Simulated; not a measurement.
# RbLa, r2SCAN0: a self-consistent calculation at fixed positions

Program: an electronic-structure code (development build), plane waves with its own PAW datasets. The cell is a known structure type with other elements put in, then strained and with its atoms displaced. It was generated, and needn't be a real material.

## Input

Lengths are in Å, energies in eV and positions fractional. Keys for the starting density, mixing and convergence are left out.

```yaml
crystal:
  lattice:
    - [4.169603, 0.001659, -0.00193]
    - [0.001659, 4.178073, -0.003153]
    - [-0.00193, -0.003153, 4.174657]
  atoms:
    - { symbol: Rb, position: [0.972652, 0.015034, 0.001741] }
    - { symbol: La, position: [0.511814, 0.461423, 0.44779] }
kpoints:
  mp_grid: { grid: [3, 3, 3], shift: [0, 0, 0] }
magnetization:
  spin_polarized: false
scf:
  occupations: { method: fermi_dirac, width: 0.0418 }
hamiltonian:
  pseudopotentials: { kind: paw }
  xc: r2scan0
basis:
  ecutwfc: 500
```

## Result

The hybrid ran on the mesh above. Its free energy and density were then corrected to a 4×4×4 mesh, by adding the change that an r2SCAN run showed between the two meshes.

- Free energy: -9540.0849 eV per cell, -4770.0425 eV per atom (its zero depends on the PAW datasets)
- Valence electrons: 20
- k-points at the start of the run: 14
- Spin: not polarised

Electrons near each atom are the smooth valence density's integral over a sphere (radii in Å: Rb 1.40, La 1.40). The spheres may overlap, only waves up to 11 Å⁻¹ are summed, and the values aren't ionic charges.

| Atom | Electrons |
|---|---|
| Rb 1 | 7.57 |
| La 2 | 8.20 |

Long-wave Fourier components of the smooth valence density, as its integral over the cell times exp(-iG·r), in electrons:

| h k l | d, Å | Re | Im |
|---|---|---|---|
| 0 1 0 | 4.178 | -0.30 | -2.00 |
| 0 0 1 | 4.175 | -0.12 | -2.01 |
| 1 0 0 | 4.170 | -0.52 | 1.42 |
| 0 1 -1 | 2.955 | 7.78 | -0.66 |
| 1 1 0 | 2.953 | 7.69 | 0.93 |
| 1 0 -1 | 2.951 | 7.36 | -0.74 |
| 0 1 1 | 2.951 | 7.10 | 1.62 |
| 1 -1 0 | 2.950 | 7.41 | -0.13 |
| 1 0 1 | 2.949 | 7.60 | 1.59 |
| 1 1 -1 | 2.413 | 0.57 | 0.66 |
| 1 -1 1 | 2.410 | 0.46 | 0.71 |
| 1 -1 -1 | 2.409 | 0.94 | 2.23 |
| 1 1 1 | 2.409 | 0.85 | -0.96 |
| 0 2 0 | 2.089 | 3.71 | 0.48 |

This state isn't known to be the ground state.
